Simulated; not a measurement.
# P2Tl2O8, r2SCAN: a self-consistent calculation at fixed positions

Program: an electronic-structure code (development build), plane waves with its own PAW datasets. The cell is strained, with displaced atoms. It was generated, and needn't be a real material.

## Input

Lengths are in Å, energies in eV and positions fractional. Keys for the starting density, mixing and convergence are left out.

```yaml
crystal:
  lattice:
    - [2.801085, 3.980133, 0.027542]
    - [2.702656, -3.913838, -0.015888]
    - [-0.015274, -0.038338, -7.034708]
  atoms:
    - { symbol: P, position: [0.356716, 0.636057, 0.759936] }
    - { symbol: P, position: [0.651786, 0.376658, 0.248615] }
    - { symbol: Tl, position: [0.99586, 0.986743, 0.004061] }
    - { symbol: Tl, position: [0.989609, 0.997439, 0.494409] }
    - { symbol: O, position: [0.700902, 0.742082, 0.754461] }
    - { symbol: O, position: [0.299893, 0.226823, 0.245707] }
    - { symbol: O, position: [0.766879, 0.687357, 0.252705] }
    - { symbol: O, position: [0.222824, 0.296459, 0.736408] }
    - { symbol: O, position: [0.223321, 0.755377, 0.93352] }
    - { symbol: O, position: [0.735729, 0.254536, 0.426863] }
    - { symbol: O, position: [0.749845, 0.234377, 0.058461] }
    - { symbol: O, position: [0.24928, 0.751198, 0.577581] }
kpoints:
  mp_grid: { grid: [4, 4, 3], shift: [0.5, 0.5, 0.5] }
magnetization:
  spin_polarized: false
scf:
  occupations: { method: gaussian, width: 0.285 }
  lower_state_search: "off"
hamiltonian:
  pseudopotentials: { kind: paw }
  xc: r2scan
basis:
  ecutwfc: 500
```

## Result

- Free energy: -28982.3105 eV per cell, -2415.1925 eV per atom (its zero depends on the PAW datasets)
- Energy extrapolated to zero smearing: -28982.3105 eV per cell
- Valence electrons: 84
- k-points at the start of the run: 24
- Spin: not polarised

Electrons near each atom are the smooth valence density's integral over a sphere (radii in Å: P 1.39, Tl 1.40, O 0.95). The spheres may overlap, only waves up to 11 Å⁻¹ are summed, and the values aren't ionic charges.

| Atom | Electrons |
|---|---|
| P 1 | 9.30 |
| P 2 | 10.02 |
| Tl 3 | 11.62 |
| Tl 4 | 11.28 |
| O 5 | 5.87 |
| O 6 | 5.86 |
| O 7 | 6.12 |
| O 8 | 5.94 |
| O 9 | 5.97 |
| O 10 | 5.99 |
| O 11 | 5.85 |
| O 12 | 5.93 |

Long-wave Fourier components of the smooth valence density, as the integral over the cell of the density times exp(-iG·r), in electrons:

| h k l | d, Å | Re | Im |
|---|---|---|---|
| 0 0 1 | 7.034 | 0.38 | -0.25 |
| 1 0 0 | 4.566 | 13.9 | 1.01 |
| 0 1 0 | 4.463 | 12.2 | 0.87 |
| 1 -1 0 | 3.946 | 14.3 | -2.43 |
| 1 0 -1 | 3.847 | -11.6 | -0.26 |
| 1 0 1 | 3.813 | 13.4 | 0.39 |
| 0 1 1 | 3.773 | -11.4 | 0.04 |
| 0 1 -1 | 3.764 | 13.0 | 1.86 |
| 0 0 2 | 3.517 | 4.85 | -0.12 |
| 1 -1 -1 | 3.458 | 10.9 | -0.33 |
| 1 -1 1 | 3.426 | -11.7 | -1.21 |
| 1 0 -2 | 2.800 | 18.2 | 0.77 |
| 1 0 2 | 2.773 | 13.6 | 1.07 |
| 0 1 2 | 2.766 | 16.7 | 0.01 |

This state isn't known to be the ground state.
